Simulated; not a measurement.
# Pb7Na2Au2, BLYP: a self-consistent calculation at fixed positions

Program: an electronic-structure code (development build), plane waves with its own PAW datasets. The cell is a crystal's, with a point defect. It was generated, and needn't be a real material.

## Input

Lengths are in Å, energies in eV and positions fractional. Keys for the starting density, mixing and convergence are left out.

```yaml
crystal:
  lattice:
    - [-0.114483, 7.10863, 0.108643]
    - [7.148307, -0.114483, 0.083199]
    - [3.43954, 3.396039, -6.646179]
  atoms:
    - { symbol: Pb, position: [0.82332, 0.323558, 0.711322] }
    - { symbol: Pb, position: [0.302148, 0.467881, 0.738717] }
    - { symbol: Pb, position: [0.464513, 0.957272, 0.744326] }
    - { symbol: Pb, position: [0.959466, 0.796381, 0.738962] }
    - { symbol: Pb, position: [0.691741, 0.563878, 0.261903] }
    - { symbol: Pb, position: [0.196071, 0.704643, 0.260988] }
    - { symbol: Pb, position: [0.548396, 0.050883, 0.266143] }
    - { symbol: Na, position: [0.248461, 0.23624, 0.499599] }
    - { symbol: Na, position: [0.756023, 0.721674, 0.512533] }
    - { symbol: Au, position: [0.517058, 0.025287, 0.993837] }
    - { symbol: Au, position: [0.990659, 0.503079, 0.010425] }
kpoints:
  mp_grid: { grid: [3, 3, 3], shift: [0.5, 0.0, 0.0] }
magnetization:
  spin_polarized: false
scf:
  occupations: { method: fermi_dirac }
  lower_state_search: "off"
hamiltonian:
  pseudopotentials: { kind: paw }
  xc: blyp
basis:
  ecutwfc: 420
```

## Result

- Free energy: -112868.6944 eV per cell, -10260.7904 eV per atom (its zero depends on the PAW datasets)
- Energy extrapolated to zero smearing: -112868.5777 eV per cell
- Valence electrons: 154
- k-points at the start of the run: 14
- Spin: not polarised

Electrons near each atom are the smooth valence density's integral over a sphere (radii in Å: Pb 1.40, Na 1.40, Au 1.40). The spheres may overlap, only waves up to 11 Å⁻¹ are summed, and the values aren't ionic charges.

| Atom | Electrons |
|---|---|
| Pb 1 | 12.13 |
| Pb 2 | 12.08 |
| Pb 3 | 12.15 |
| Pb 4 | 12.14 |
| Pb 5 | 12.12 |
| Pb 6 | 12.06 |
| Pb 7 | 12.16 |
| Na 8 | 8.38 |
| Na 9 | 8.47 |
| Au 10 | 18.33 |
| Au 11 | 18.11 |

Long-wave Fourier components of the smooth valence density, as its integral over the cell times exp(-iG·r), in electrons:

| h k l | d, Å | Re | Im |
|---|---|---|---|
| 0 0 1 | 6.738 | 9.73 | 11.9 |
| 0 1 0 | 6.375 | -6.06 | 11.4 |
| 1 0 0 | 6.365 | -9.82 | 6.03 |
| 0 1 1 | 6.251 | 11.8 | 1.56 |
| 1 0 1 | 6.205 | 2.77 | 11.5 |
| 1 -1 0 | 5.121 | -41.2 | -12.4 |
| 1 1 1 | 4.957 | -22.7 | 4.60 |
| 1 -1 -1 | 4.088 | -32.2 | -3.51 |
| 1 1 0 | 4.067 | -44.5 | 10.0 |
| 1 -1 1 | 4.067 | -48.1 | 5.20 |
| 1 1 2 | 3.922 | -42.3 | -8.43 |
| 1 0 -1 | 3.851 | -2.92 | -8.04 |
| 0 1 -1 | 3.844 | -6.10 | -3.30 |
| 0 1 2 | 3.763 | 0.17 | -8.18 |

This state isn't known to be the ground state.
